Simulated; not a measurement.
# Li10Re6, r2SCAN: a self-consistent calculation at fixed positions

Program: an electronic-structure code (development build), plane waves with its own PAW datasets. The cell is a known structure type with other elements put in, then strained and with its atoms displaced. It was generated, and needn't be a real material.

## Input

Lengths are in Å, energies in eV and positions fractional. Keys for the starting density, mixing and convergence are left out.

```yaml
crystal:
  lattice:
    - [-0.027487, 6.457455, 0.016443]
    - [6.491716, -0.027487, -0.006056]
    - [3.23755, 3.200225, -5.805885]
  atoms:
    - { symbol: Li, position: [0.80348, 0.308023, 0.717493] }
    - { symbol: Li, position: [0.303112, 0.485237, 0.718223] }
    - { symbol: Li, position: [0.482513, 0.985038, 0.702427] }
    - { symbol: Li, position: [0.981589, 0.806423, 0.705426] }
    - { symbol: Li, position: [0.693785, 0.521928, 0.287884] }
    - { symbol: Li, position: [0.202579, 0.681036, 0.290223] }
    - { symbol: Li, position: [0.016344, 0.20428, 0.287639] }
    - { symbol: Li, position: [0.518523, 0.026601, 0.293551] }
    - { symbol: Li, position: [0.00326, 0.008807, 0.988675] }
    - { symbol: Li, position: [0.502215, 0.504472, 0.995803] }
    - { symbol: Re, position: [0.261632, 0.249601, 0.490551] }
    - { symbol: Re, position: [0.747096, 0.744995, 0.508491] }
    - { symbol: Re, position: [0.871213, 0.377915, 0.990839] }
    - { symbol: Re, position: [0.384798, 0.130976, 0.991175] }
    - { symbol: Re, position: [0.121612, 0.623769, 0.009735] }
    - { symbol: Re, position: [0.637603, 0.870332, 0.995794] }
kpoints:
  mp_grid: { grid: [3, 3, 3], shift: [0.0, 0.0, 0.0] }
magnetization:
  spin_polarized: false
scf:
  occupations: { method: tetrahedron }
  lower_state_search: "off"
hamiltonian:
  pseudopotentials: { kind: paw }
  xc: r2scan
basis:
  ecutwfc: 500
```

## Result

- Free energy: -67316.2929 eV per cell, -4207.2683 eV per atom (its zero depends on the PAW datasets)
- Valence electrons: 120
- k-points at the start of the run: 14
- Spin: not polarised

Electrons near each atom are the smooth valence density's integral over a sphere (radii in Å: Li 1.40, Re 1.40). The spheres may overlap, only waves up to 11 Å⁻¹ are summed, and the values aren't ionic charges.

| Atom | Electrons |
|---|---|
| Li 1 | 3.29 |
| Li 2 | 3.20 |
| Li 3 | 3.16 |
| Li 4 | 3.22 |
| Li 5 | 3.22 |
| Li 6 | 3.15 |
| Li 7 | 3.16 |
| Li 8 | 3.17 |
| Li 9 | 3.30 |
| Li 10 | 3.38 |
| Re 11 | 13.19 |
| Re 12 | 13.17 |
| Re 13 | 13.63 |
| Re 14 | 13.59 |
| Re 15 | 13.63 |
| Re 16 | 13.60 |

Long-wave Fourier components of the smooth valence density, as its integral over the cell times exp(-iG·r), in electrons:

| h k l | d, Å | Re | Im |
|---|---|---|---|
| 0 0 1 | 5.811 | 25.3 | 1.18 |
| 0 1 1 | 5.672 | -1.04 | 0.88 |
| 0 1 0 | 5.663 | -1.60 | -0.25 |
| 1 0 0 | 5.657 | -1.11 | 1.66 |
| 1 0 1 | 5.632 | -0.82 | 1.10 |
| 1 -1 0 | 4.598 | 0.27 | -1.36 |
| 1 1 1 | 4.559 | 0.95 | 0.66 |
| 1 -1 -1 | 3.614 | -33.3 | 0.31 |
| 1 -1 1 | 3.597 | -32.1 | 0.70 |
| 1 1 0 | 3.591 | -34.0 | 1.57 |
| 1 1 2 | 3.583 | -31.6 | 0.21 |
| 1 0 -1 | 3.329 | 2.75 | 1.55 |
| 0 1 2 | 3.329 | 4.03 | 1.10 |
| 0 1 -1 | 3.324 | -0.31 | -0.98 |

This state isn't known to be the ground state.
